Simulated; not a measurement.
# Br4Au4Nb2, r2SCAN: a self-consistent calculation at fixed positions

Program: an electronic-structure code (development build), plane waves with its own PAW datasets. The cell is a known structure type with other elements put in, at an estimated volume. It was generated, and needn't be a real material.

## Input

Lengths are in Å, energies in eV and positions fractional. Keys for the starting density, mixing and convergence are left out.

```yaml
crystal:
  lattice:
    - [6.3505, 0.0, 0.0]
    - [-3.17093, 5.71816, 0.0]
    - [-2.643678, 1.787691, 6.522693]
  atoms:
    - { symbol: Br, position: [0.5747, 0.3522, 0.2157] }
    - { symbol: Br, position: [0.4253, 0.6478, 0.7843] }
    - { symbol: Au, position: [0.9165, 0.1049, 0.6679] }
    - { symbol: Au, position: [0.0835, 0.8951, 0.3321] }
    - { symbol: Br, position: [0.1603, 0.5113, 0.2164] }
    - { symbol: Br, position: [0.8397, 0.4887, 0.7836] }
    - { symbol: Au, position: [0.2673, 0.0465, 0.8542] }
    - { symbol: Au, position: [0.7327, 0.9535, 0.1458] }
    - { symbol: Nb, position: [0.129, 0.2601, 0.9997] }
    - { symbol: Nb, position: [0.871, 0.7399, 0.0003] }
kpoints:
  mp_grid: { grid: [4, 3, 3], shift: [0.0, 0.0, 0.0] }
magnetization:
  spin_polarized: false
scf:
  occupations: { method: fermi_dirac }
  lower_state_search: "off"
hamiltonian:
  pseudopotentials: { kind: paw }
  xc: r2scan
basis:
  ecutwfc: 500
```

## Result

- Free energy: -72950.7493 eV per cell, -7295.0749 eV per atom (its zero depends on the PAW datasets)
- Energy extrapolated to zero smearing: -72950.6442 eV per cell
- Valence electrons: 130
- k-points at the start of the run: 19
- Spin: not polarised

Electrons near each atom are the smooth valence density's integral over a sphere (radii in Å: Br 1.40, Au 1.40, Nb 1.40). The spheres may overlap, only waves up to 11 Å⁻¹ are summed, and the values aren't ionic charges.

| Atom | Electrons |
|---|---|
| Br 1 | 6.22 |
| Br 2 | 6.22 |
| Au 3 | 18.16 |
| Au 4 | 18.16 |
| Br 5 | 6.22 |
| Br 6 | 6.22 |
| Au 7 | 18.17 |
| Au 8 | 18.17 |
| Nb 9 | 11.54 |
| Nb 10 | 11.54 |

Long-wave Fourier components of the smooth valence density, as its integral over the cell times exp(-iG·r), in electrons:

| h k l | d, Å | Re | Im |
|---|---|---|---|
| 0 0 1 | 6.523 | 31.0 | 0.00 |
| 0 1 0 | 5.515 | 38.6 | 0.00 |
| 1 0 0 | 5.422 | 35.0 | 0.00 |
| 1 -1 -1 | 5.216 | 13.2 | 0.00 |
| 1 -1 0 | 4.989 | 27.0 | 0.00 |
| 0 1 1 | 4.898 | 18.4 | 0.00 |
| 1 0 -1 | 4.699 | -9.71 | 0.00 |
| 1 0 1 | 3.787 | 4.11 | 0.00 |
| 0 1 -1 | 3.751 | -13.5 | 0.00 |
| 1 -1 -2 | 3.528 | -38.5 | 0.00 |
| 1 -1 1 | 3.322 | 5.73 | 0.00 |
| 1 1 0 | 3.268 | 6.95 | 0.00 |
| 1 -2 -1 | 3.262 | 4.71 | 0.00 |
| 0 0 2 | 3.261 | -16.6 | 0.00 |

This state isn't known to be the ground state.
